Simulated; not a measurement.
# CdCrF6, PBE: a self-consistent calculation at fixed positions

Program: an electronic-structure code (development build), plane waves with its own PAW datasets. The cell is strained, with displaced atoms. It was generated, and needn't be a real material.

## Input

Lengths are in Å, energies in eV and positions fractional. Keys for the starting density, mixing and convergence are left out.

```yaml
crystal:
  lattice:
    - [2.400955, 4.363228, 0.199893]
    - [-2.561381, 4.45585, 0.118754]
    - [0.127538, -2.771768, 4.627506]
  atoms:
    - { symbol: Cd, position: [0.502715, 0.500173, 0.523307] }
    - { symbol: Cr, position: [0.992896, 0.990547, 0.978722] }
    - { symbol: F, position: [0.219403, 0.607075, 0.78707] }
    - { symbol: F, position: [0.926549, 0.228705, 0.790042] }
    - { symbol: F, position: [0.607974, 0.929511, 0.784186] }
    - { symbol: F, position: [0.793373, 0.330409, 0.20941] }
    - { symbol: F, position: [0.069694, 0.781383, 0.255907] }
    - { symbol: F, position: [0.366266, 0.080946, 0.22628] }
kpoints:
  mp_grid: { grid: [4, 4, 4], shift: [0.0, 0.0, 0.0] }
magnetization:
  spin_polarized: false
scf:
  occupations: { method: gaussian, width: 0.0104 }
  lower_state_search: "off"
hamiltonian:
  pseudopotentials: { kind: paw }
  xc: pbe
basis:
  ecutwfc: 420
```

## Result

- Free energy: -16482.6716 eV per cell, -2060.3339 eV per atom (its zero depends on the PAW datasets)
- Energy extrapolated to zero smearing: -16482.6712 eV per cell
- Valence electrons: 76
- k-points at the start of the run: 36
- Spin: not polarised

Electrons near each atom are the smooth valence density's integral over a sphere (radii in Å: Cd 1.40, Cr 1.40, F 0.96). The spheres may overlap, only waves up to 11 Å⁻¹ are summed, and the values aren't ionic charges.

| Atom | Electrons |
|---|---|
| Cd 1 | 18.65 |
| Cr 2 | 15.44 |
| F 3 | 6.76 |
| F 4 | 6.75 |
| F 5 | 6.69 |
| F 6 | 6.77 |
| F 7 | 6.68 |
| F 8 | 6.67 |

Long-wave Fourier components of the smooth valence density, as its integral over the cell times exp(-iG·r), in electrons:

| h k l | d, Å | Re | Im |
|---|---|---|---|
| 0 0 1 | 4.723 | 1.61 | 3.54 |
| 0 1 0 | 4.202 | 0.26 | -1.28 |
| 1 0 0 | 4.144 | -0.03 | -0.02 |
| 1 1 -1 | 4.117 | -1.61 | -1.71 |
| 1 1 0 | 3.864 | 28.0 | 1.27 |
| 0 1 -1 | 3.723 | 27.8 | 1.43 |
| 1 0 -1 | 3.545 | 26.7 | 3.30 |
| 1 0 1 | 2.811 | 19.8 | -0.81 |
| 0 1 1 | 2.765 | 19.2 | -3.78 |
| 1 1 -2 | 2.666 | 21.6 | 0.89 |
| 1 2 -1 | 2.568 | 6.07 | -0.13 |
| 2 1 -1 | 2.482 | 7.14 | -0.43 |
| 1 -1 0 | 2.479 | 5.47 | 1.25 |
| 1 1 1 | 2.465 | -5.84 | 1.36 |

This state isn't known to be the ground state.
